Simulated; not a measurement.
# GeSnCu2, a composed functional: a self-consistent calculation at fixed positions

Program: an electronic-structure code (development build), plane waves with its own PAW datasets. The cell is a known structure type with other elements put in, then strained and with its atoms displaced. It was generated, and needn't be a real material.

## Input

Lengths are in Å, energies in eV and positions fractional. Keys for the starting density, mixing and convergence are left out.

```yaml
crystal:
  lattice:
    - [-0.057593, 3.282245, 3.13744]
    - [3.082018, -0.007004, 3.086851]
    - [3.106139, 3.255777, -0.031126]
  atoms:
    - { symbol: Ge, position: [0.526532, 0.426141, 0.537463] }
    - { symbol: Sn, position: [0.971075, 0.033679, 0.00574] }
    - { symbol: Cu, position: [0.255345, 0.302226, 0.239066] }
    - { symbol: Cu, position: [0.748534, 0.791228, 0.737228] }
kpoints:
  mp_grid: { grid: [3, 3, 3], shift: [0, 0, 0] }
magnetization:
  spin_polarized: false
scf:
  occupations: { method: fermi_dirac, width: 0.0825 }
hamiltonian:
  pseudopotentials: { kind: paw }
  xc:
    exchange: pbe
    correlation: pbe
    exx: { coeff: 0.435, omega: 0.299 }
basis:
  ecutwfc: 420
```

## Result

The hybrid ran on the mesh above. Its free energy and density were then corrected to a 5×5×5 mesh, by adding the change that a PBE run showed between the two meshes.

- Free energy: -23573.8211 eV per cell, -5893.4553 eV per atom (its zero depends on the PAW datasets)
- Valence electrons: 66
- k-points at the start of the run: 14
- Spin: not polarised

Electrons near each atom are the smooth valence density's integral over a sphere (radii in Å: Ge 1.40, Sn 1.40, Cu 1.40). The spheres may overlap, only waves up to 11 Å⁻¹ are summed, and the values aren't ionic charges.

| Atom | Electrons |
|---|---|
| Ge 1 | 12.95 |
| Sn 2 | 12.34 |
| Cu 3 | 18.66 |
| Cu 4 | 18.67 |

Long-wave Fourier components of the smooth valence density, as its integral over the cell times exp(-iG·r), in electrons:

| h k l | d, Å | Re | Im |
|---|---|---|---|
| 1 0 0 | 3.716 | -1.89 | 3.52 |
| 0 0 1 | 3.675 | -1.11 | 2.14 |
| 0 1 0 | 3.635 | -1.35 | -6.41 |
| 1 1 1 | 3.624 | 0.66 | -1.71 |
| 1 0 1 | 3.272 | -12.3 | -4.60 |
| 1 1 0 | 3.127 | -10.5 | 11.7 |
| 0 1 1 | 3.122 | -11.3 | 6.67 |
| 1 -1 0 | 2.271 | 36.3 | 4.65 |
| 2 1 1 | 2.267 | 38.4 | -6.21 |
| 0 1 -1 | 2.254 | 35.4 | -5.00 |
| 1 1 2 | 2.247 | 38.5 | -5.89 |
| 1 0 -1 | 2.239 | 38.6 | -0.34 |
| 1 2 1 | 2.181 | 33.4 | -9.98 |
| 2 0 1 | 1.970 | -0.11 | 5.58 |

This state isn't known to be the ground state.
